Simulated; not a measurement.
# N2Ag2O2C2H, PBEsol with spin-orbit coupling: a self-consistent calculation at fixed positions

Program: an electronic-structure code (development build), plane waves with its own PAW datasets. The cell is a crystal's, with a point defect. It was generated, and needn't be a real material.

## Input

Lengths are in Å, energies in eV and positions fractional. Keys for the starting density, mixing and convergence are left out.

```yaml
crystal:
  lattice:
    - [5.660099, -0.106817, 0.018908]
    - [-0.124363, 6.80492, 0.031155]
    - [0.011802, 0.016702, 3.507121]
  atoms:
    - { symbol: "N", position: [0.782449, 0.249494, 0.252943] }
    - { symbol: "N", position: [0.19012, 0.745585, 0.771555] }
    - { symbol: Ag, position: [0.989601, 0.005854, 0.978348] }
    - { symbol: Ag, position: [0.013992, 0.510083, 0.036185] }
    - { symbol: O, position: [0.38237, 0.243287, 0.470505] }
    - { symbol: O, position: [0.639083, 0.761662, 0.568898] }
    - { symbol: C, position: [0.595543, 0.277299, 0.33284] }
    - { symbol: C, position: [0.439358, 0.751037, 0.668403] }
    - { symbol: H, position: [0.509742, 0.008882, 0.938084] }
kpoints:
  mp_grid: { grid: [3, 3, 5], shift: [0.0, 0.0, 0.5] }
magnetization:
  noncollinear: true
  spin_orbit: true
scf:
  occupations: { method: fermi_dirac }
hamiltonian:
  pseudopotentials: { kind: paw_fr }
  xc: pbesol
basis:
  ecutwfc: 420
```

## Result

- Free energy: -17427.7753 eV per cell, -1936.4195 eV per atom (its zero depends on the PAW datasets)
- Energy extrapolated to zero smearing: -17427.7265 eV per cell
- Valence electrons: 69
- k-points at the start of the run: 23
- Spin: spinor wavefunctions, with every site's spin moment under 0.01 μB

Electrons near each atom are the smooth valence density's integral over a sphere (radii in Å: N 1.02, Ag 1.40, O 0.95, C 1.06, H 0.66). The spheres may overlap, only waves up to 11 Å⁻¹ are summed, and the values aren't ionic charges.

| Atom | Electrons |
|---|---|
| N 1 | 5.49 |
| N 2 | 4.85 |
| Ag 3 | 17.82 |
| Ag 4 | 17.96 |
| O 5 | 5.75 |
| O 6 | 5.94 |
| C 7 | 5.41 |
| C 8 | 4.88 |
| H 9 | 0.45 |

Long-wave Fourier components of the smooth valence density, as the integral over the cell of the density times exp(-iG·r), in electrons:

| h k l | d, Å | Re | Im |
|---|---|---|---|
| 0 1 0 | 6.801 | 0.92 | 0.36 |
| 1 0 0 | 5.657 | 21.6 | 0.94 |
| 1 -1 0 | 4.431 | -4.18 | 0.97 |
| 1 1 0 | 4.272 | 2.40 | 3.80 |
| 0 0 1 | 3.507 | 16.9 | 0.00 |
| 0 2 0 | 3.401 | 6.51 | -1.89 |
| 0 1 1 | 3.129 | -12.6 | 6.47 |
| 0 1 -1 | 3.105 | 13.5 | -3.97 |
| 1 0 1 | 2.990 | 37.5 | -2.61 |
| 1 0 -1 | 2.971 | 25.9 | 0.52 |
| 1 -2 0 | 2.964 | 33.1 | 2.04 |
| 1 2 0 | 2.868 | 29.7 | -4.33 |
| 2 0 0 | 2.829 | 20.7 | -1.91 |
| 1 -1 -1 | 2.751 | -2.05 | -3.25 |

A later search on this cell and these settings reached a lower state, so the state above isn't the ground state.
